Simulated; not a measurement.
# W3HHf2, a composed functional: a self-consistent calculation at fixed positions

Program: an electronic-structure code (development build), plane waves with its own PAW datasets. The cell is a crystal's, with a point defect. It was generated, and needn't be a real material.

## Input

Lengths are in Å, energies in eV and positions fractional. Keys for the starting density, mixing and convergence are left out.

```yaml
crystal:
  lattice:
    - [0.050027, 3.675287, 3.784506]
    - [3.758331, -0.043009, 3.877542]
    - [3.681845, 3.691838, 0.033476]
  atoms:
    - { symbol: W, position: [0.595371, 0.662022, 0.606512] }
    - { symbol: H, position: [0.105989, 0.630114, 0.640092] }
    - { symbol: W, position: [0.609415, 0.651071, 0.122533] }
    - { symbol: W, position: [0.526064, 0.128737, 0.705309] }
    - { symbol: Hf, position: [0.009732, 0.987739, 0.940408] }
    - { symbol: Hf, position: [0.223499, 0.238525, 0.250307] }
kpoints:
  mp_grid: { grid: [4, 4, 4], shift: [0.5, 0.5, 0.0] }
magnetization:
  spin_polarized: false
scf:
  occupations: { method: fermi_dirac }
  lower_state_search: "off"
hamiltonian:
  pseudopotentials: { kind: paw }
  xc: { exchange: { rpw86: 0.37, slater: 0.63 }, correlation: lyp }
total_charge: -1
basis:
  ecutwfc: 420
```

## Result

- Free energy: -61603.6853 eV per cell, -10267.2809 eV per atom (its zero depends on the PAW datasets)
- Energy extrapolated to zero smearing: -61603.5908 eV per cell
- Valence electrons: 96
- k-points at the start of the run: 32
- Spin: not polarised

Electrons near each atom are the smooth valence density's integral over a sphere (radii in Å: W 1.40, H 0.66, Hf 1.40). The spheres may overlap, only waves up to 11 Å⁻¹ are summed, and the values aren't ionic charges.

| Atom | Electrons |
|---|---|
| W 1 | 12.77 |
| H 2 | 0.48 |
| W 3 | 12.83 |
| W 4 | 12.88 |
| Hf 5 | 24.23 |
| Hf 6 | 24.23 |

Long-wave Fourier components of the smooth valence density, as its integral over the cell times exp(-iG·r), in electrons:

| h k l | d, Å | Re | Im |
|---|---|---|---|
| 0 1 0 | 4.396 | 17.9 | -9.27 |
| 1 1 1 | 4.329 | 6.62 | 21.0 |
| 0 0 1 | 4.279 | 15.5 | -3.75 |
| 1 0 0 | 4.255 | -1.03 | -8.78 |
| 1 1 0 | 3.812 | -5.86 | -14.6 |
| 1 0 1 | 3.705 | 2.00 | -5.09 |
| 0 1 1 | 3.693 | 2.87 | 14.3 |
| 1 2 1 | 2.698 | 23.8 | 11.3 |
| 0 1 -1 | 2.678 | 26.0 | -7.57 |
| 2 1 1 | 2.636 | 33.9 | 14.0 |
| 1 -1 0 | 2.624 | 37.4 | -0.34 |
| 1 0 -1 | 2.609 | 31.7 | 1.39 |
| 1 1 2 | 2.607 | 20.6 | 11.1 |
| 1 2 0 | 2.320 | 19.2 | 24.6 |

This state isn't known to be the ground state.
